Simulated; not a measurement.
# B4Ho, r2SCAN: a self-consistent calculation at fixed positions

Program: an electronic-structure code (development build), plane waves with its own PAW datasets. The cell is a known structure type with other elements put in, then strained and with its atoms displaced. It was generated, and needn't be a real material.

## Input

Lengths are in Å, energies in eV and positions fractional. Keys for the starting density, mixing and convergence are left out.

```yaml
crystal:
  lattice:
    - [-0.05036, 3.554677, -0.010391]
    - [3.681283, -0.05036, -0.159786]
    - [2.008964, 1.764742, -4.529063]
  atoms:
    - { symbol: B, position: [0.375258, 0.395743, 0.228064] }
    - { symbol: B, position: [0.658075, 0.625453, 0.716859] }
    - { symbol: Ho, position: [0.982544, 0.979109, 0.988502] }
    - { symbol: B, position: [0.781902, 0.238269, 0.464333] }
    - { symbol: B, position: [0.22322, 0.805052, 0.481545] }
kpoints:
  mp_grid: { grid: [6, 6, 4], shift: [0.5, 0.0, 0.0] }
magnetization:
  spin_polarized: false
scf:
  occupations: { method: fermi_dirac }
  lower_state_search: standard
hamiltonian:
  pseudopotentials: { kind: paw }
  xc: r2scan
basis:
  ecutwfc: 500
```

## Result

- Free energy: -11952.8862 eV per cell, -2390.5772 eV per atom (its zero depends on the PAW datasets)
- Energy extrapolated to zero smearing: -11952.7113 eV per cell
- Valence electrons: 33
- k-points at the start of the run: 72
- Spin: not polarised

Electrons near each atom are the smooth valence density's integral over a sphere (radii in Å: B 1.15, Ho 1.40). The spheres may overlap, only waves up to 11 Å⁻¹ are summed, and the values aren't ionic charges.

| Atom | Electrons |
|---|---|
| B 1 | 2.68 |
| B 2 | 2.65 |
| Ho 3 | 19.02 |
| B 4 | 2.58 |
| B 5 | 2.61 |

Long-wave Fourier components of the smooth valence density, as the integral over the cell of the density times exp(-iG·r), in electrons:

| h k l | d, Å | Re | Im |
|---|---|---|---|
| 0 0 1 | 4.431 | 12.5 | 0.47 |
| 0 1 1 | 3.500 | 11.7 | 2.78 |
| 1 0 1 | 3.307 | 11.4 | 2.41 |
| 0 1 0 | 3.291 | 12.5 | 1.99 |
| 1 0 0 | 3.290 | 12.9 | 1.79 |
| 1 -1 0 | 2.590 | 12.2 | -0.60 |
| 1 1 1 | 2.518 | 11.2 | 3.60 |
| 0 1 2 | 2.406 | 12.8 | 3.60 |
| 1 -1 -1 | 2.292 | 11.9 | -1.00 |
| 1 0 2 | 2.280 | 11.6 | 2.99 |
| 1 0 -1 | 2.263 | 11.5 | 0.12 |
| 1 1 2 | 2.253 | 11.3 | 4.27 |
| 0 0 2 | 2.216 | 10.2 | 1.44 |
| 0 1 -1 | 2.209 | 11.1 | 0.46 |

This state isn't known to be the ground state. Spin polarisation was switched off, and a magnetic state may lie much lower.
